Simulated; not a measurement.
# Mg2Ba2Si2, r2SCAN with spin-orbit coupling: a self-consistent calculation at fixed positions

Program: an electronic-structure code (development build), plane waves with its own PAW datasets. The cell is strained, with displaced atoms. It was generated, and needn't be a real material.

## Input

Lengths are in Å, energies in eV and positions fractional. Keys for the starting density, mixing and convergence are left out.

```yaml
crystal:
  lattice:
    - [4.69521, 0.022845, 0.044746]
    - [0.022845, 4.641683, 0.068928]
    - [0.076388, 0.117671, 7.828983]
  atoms:
    - { symbol: Mg, position: [0.005701, 0.007132, 0.992213] }
    - { symbol: Mg, position: [0.504096, 0.504384, 0.001017] }
    - { symbol: Ba, position: [0.510757, 0.991287, 0.658222] }
    - { symbol: Ba, position: [0.009187, 0.511758, 0.341565] }
    - { symbol: Si, position: [0.500687, 0.002707, 0.219427] }
    - { symbol: Si, position: [0.990132, 0.491815, 0.788111] }
kpoints:
  mp_grid: { grid: [4, 4, 3], shift: [0.5, 0.5, 0.5] }
magnetization:
  noncollinear: true
  spin_orbit: true
scf:
  occupations: { method: gaussian, width: 0.2882 }
hamiltonian:
  pseudopotentials: { kind: paw_fr }
  xc: r2scan
basis:
  ecutwfc: 500
```

## Result

- Free energy: -17035.2466 eV per cell, -2839.2078 eV per atom (its zero depends on the PAW datasets)
- Energy extrapolated to zero smearing: -17035.2424 eV per cell
- Valence electrons: 48
- k-points at the start of the run: 24
- Spin: spinor wavefunctions, with every site's spin moment under 0.01 μB

Electrons near each atom are the smooth valence density's integral over a sphere (radii in Å: Mg 1.40, Ba 1.40, Si 1.40). The spheres may overlap, only waves up to 11 Å⁻¹ are summed, and the values aren't ionic charges.

| Atom | Electrons |
|---|---|
| Mg 1 | 8.90 |
| Mg 2 | 8.89 |
| Ba 3 | 7.38 |
| Ba 4 | 7.38 |
| Si 5 | 3.15 |
| Si 6 | 3.18 |

Long-wave Fourier components of the smooth valence density, as the integral over the cell of the density times exp(-iG·r), in electrons:

| h k l | d, Å | Re | Im |
|---|---|---|---|
| 0 0 1 | 7.825 | 11.2 | 0.34 |
| 1 0 0 | 4.694 | 0.00 | 0.14 |
| 0 1 0 | 4.640 | 0.00 | 0.47 |
| 1 0 1 | 4.060 | -0.58 | -4.18 |
| 0 1 1 | 4.044 | 0.06 | 4.43 |
| 1 0 -1 | 3.992 | 0.74 | 4.00 |
| 0 1 -1 | 3.940 | -0.29 | -5.43 |
| 0 0 2 | 3.913 | 7.66 | 0.85 |
| 1 1 0 | 3.316 | 3.80 | -0.57 |
| 1 -1 0 | 3.285 | 3.97 | 0.46 |
| 1 1 1 | 3.092 | 18.3 | -0.98 |
| 1 -1 -1 | 3.037 | 18.0 | -0.45 |
| 0 1 2 | 3.036 | -0.07 | -6.73 |
| 1 0 2 | 3.034 | 0.38 | 7.91 |

This state isn't known to be the ground state.
